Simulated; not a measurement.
# Fe8Dy4, PBE: a self-consistent calculation at fixed positions

Program: an electronic-structure code (development build), plane waves with its own PAW datasets. The cell is disordered. It was generated, and needn't be a real material.

## Input

Lengths are in Å, energies in eV and positions fractional. Keys for the starting density, mixing and convergence are left out.

```yaml
crystal:
  lattice:
    - [6.183935, 0.050625, 0.056891]
    - [0.144503, 5.291164, -0.052745]
    - [0.946999, 0.567549, 6.405838]
  atoms:
    - { symbol: Fe, position: [0.106806, 0.349271, 0.682479] }
    - { symbol: Fe, position: [0.550377, 0.323797, 0.095949] }
    - { symbol: Fe, position: [0.214669, 0.405504, 0.316728] }
    - { symbol: Fe, position: [0.276558, 0.593246, 0.89734] }
    - { symbol: Fe, position: [0.50466, 0.694538, 0.273514] }
    - { symbol: Fe, position: [0.135796, 0.196536, 0.029971] }
    - { symbol: Fe, position: [0.870228, 0.476601, 0.195609] }
    - { symbol: Fe, position: [0.460022, 0.948211, 0.96649] }
    - { symbol: Dy, position: [0.894751, 0.854394, 0.885942] }
    - { symbol: Dy, position: [0.454659, 0.046666, 0.553403] }
    - { symbol: Dy, position: [0.701119, 0.519222, 0.603517] }
    - { symbol: Dy, position: [0.048695, 0.878766, 0.377258] }
kpoints:
  mp_grid: { grid: [3, 4, 3], shift: [0.0, 0.0, 0.5] }
magnetization:
  spin_polarized: false
scf:
  occupations: { method: fermi_dirac }
  lower_state_search: "off"
hamiltonian:
  pseudopotentials: { kind: paw }
  xc: pbe
basis:
  ecutwfc: 420
```

## Result

- Free energy: -78244.8275 eV per cell, -6520.4023 eV per atom (its zero depends on the PAW datasets)
- Energy extrapolated to zero smearing: -78243.2693 eV per cell
- Valence electrons: 208
- k-points at the start of the run: 19
- Spin: not polarised

Electrons near each atom are the smooth valence density's integral over a sphere (radii in Å: Fe 1.40, Dy 1.40). The spheres may overlap, only waves up to 11 Å⁻¹ are summed, and the values aren't ionic charges.

| Atom | Electrons |
|---|---|
| Fe 1 | 15.76 |
| Fe 2 | 15.72 |
| Fe 3 | 15.99 |
| Fe 4 | 15.74 |
| Fe 5 | 15.86 |
| Fe 6 | 16.01 |
| Fe 7 | 15.85 |
| Fe 8 | 15.88 |
| Dy 9 | 18.10 |
| Dy 10 | 18.12 |
| Dy 11 | 18.12 |
| Dy 12 | 18.07 |

Long-wave Fourier components of the smooth valence density, as its integral over the cell times exp(-iG·r), in electrons:

| h k l | d, Å | Re | Im |
|---|---|---|---|
| 0 0 1 | 6.402 | 13.4 | -11.9 |
| 1 0 0 | 6.108 | -2.35 | -19.6 |
| 0 1 0 | 5.274 | -17.3 | 0.16 |
| 1 0 1 | 4.802 | -3.10 | -2.61 |
| 0 1 1 | 4.234 | 3.20 | 9.67 |
| 1 0 -1 | 4.116 | 2.07 | -8.31 |
| 1 1 0 | 4.038 | -23.8 | -10.5 |
| 1 -1 0 | 3.947 | 11.0 | -4.48 |
| 0 1 -1 | 3.925 | 5.26 | -15.0 |
| 1 1 1 | 3.693 | -2.53 | -1.94 |
| 1 -1 1 | 3.424 | -3.27 | 9.68 |
| 1 -1 -1 | 3.299 | 7.95 | 17.1 |
| 0 0 2 | 3.201 | 9.05 | 2.17 |
| 1 1 -1 | 3.193 | 13.0 | 21.7 |

This state isn't known to be the ground state.
